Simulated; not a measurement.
# Au2S8Si2, PBEsol with spin-orbit coupling: a self-consistent calculation at fixed positions

Program: an electronic-structure code (development build), plane waves with its own PAW datasets. The cell is a known structure type with other elements put in, at an estimated volume. It was generated, and needn't be a real material.

## Input

Lengths are in Å, energies in eV and positions fractional. Keys for the starting density, mixing and convergence are left out.

```yaml
crystal:
  lattice:
    - [4.170822, 0.0, 0.0]
    - [0.0, 7.193171, 0.0]
    - [-0.454405, 0.0, 7.809744]
  atoms:
    - { symbol: Au, position: [0.5, 0.0, 0.0] }
    - { symbol: Au, position: [0.5, 0.5, 0.0] }
    - { symbol: S, position: [0.0742, 0.25, 0.6384] }
    - { symbol: S, position: [0.9258, 0.75, 0.3616] }
    - { symbol: S, position: [0.4162, 0.0013, 0.6951] }
    - { symbol: S, position: [0.5838, 0.5013, 0.3049] }
    - { symbol: S, position: [0.5838, 0.9987, 0.3049] }
    - { symbol: S, position: [0.4162, 0.4987, 0.6951] }
    - { symbol: Si, position: [0.9752, 0.25, 0.3423] }
    - { symbol: Si, position: [0.0248, 0.75, 0.6577] }
    - { symbol: S, position: [0.1445, 0.25, 0.0623] }
    - { symbol: S, position: [0.8555, 0.75, 0.9377] }
kpoints:
  mp_grid: { grid: [4, 3, 3], shift: [0.5, 0.0, 0.5] }
magnetization:
  noncollinear: true
  spin_orbit: true
scf:
  occupations: { method: fermi_dirac, width: 0.0262 }
hamiltonian:
  pseudopotentials: { kind: paw_fr }
  xc: pbesol
basis:
  ecutwfc: 420
```

## Result

- Free energy: -34407.7326 eV per cell, -2867.3111 eV per atom (its zero depends on the PAW datasets)
- Energy extrapolated to zero smearing: -34407.7237 eV per cell
- Valence electrons: 94
- k-points at the start of the run: 12
- Spin: spinor wavefunctions, with every site's spin moment under 0.01 μB

Electrons near each atom are the smooth valence density's integral over a sphere (radii in Å: Au 1.40, S 1.32, Si 1.40). The spheres may overlap, only waves up to 11 Å⁻¹ are summed, and the values aren't ionic charges.

| Atom | Electrons |
|---|---|
| Au 1 | 18.00 |
| Au 2 | 18.00 |
| S 3 | 5.24 |
| S 4 | 5.24 |
| S 5 | 5.27 |
| S 6 | 5.27 |
| S 7 | 5.27 |
| S 8 | 5.27 |
| Si 9 | 3.18 |
| Si 10 | 3.18 |
| S 11 | 5.38 |
| S 12 | 5.38 |

Long-wave Fourier components of the smooth valence density, as its integral over the cell times exp(-iG·r), in electrons:

| h k l | d, Å | Re | Im |
|---|---|---|---|
| 0 0 1 | 7.810 | 27.4 | 0.00 |
| 0 1 1 | 5.291 | -0.67 | 0.00 |
| 0 1 -1 | 5.291 | 0.67 | 0.00 |
| 1 0 0 | 4.164 | -26.9 | 0.00 |
| 0 0 2 | 3.905 | 19.6 | 0.00 |
| 1 0 -1 | 3.766 | -32.2 | 0.00 |
| 1 1 0 | 3.604 | -7.64 | 0.00 |
| 1 -1 0 | 3.604 | 7.64 | 0.00 |
| 0 2 0 | 3.597 | 23.6 | 0.00 |
| 1 0 1 | 3.589 | -17.5 | 0.00 |
| 0 1 2 | 3.432 | -8.03 | 0.00 |
| 0 1 -2 | 3.432 | 8.03 | 0.00 |
| 1 1 -1 | 3.337 | -3.31 | 0.00 |
| 1 -1 -1 | 3.337 | 3.31 | 0.00 |

This state isn't known to be the ground state.
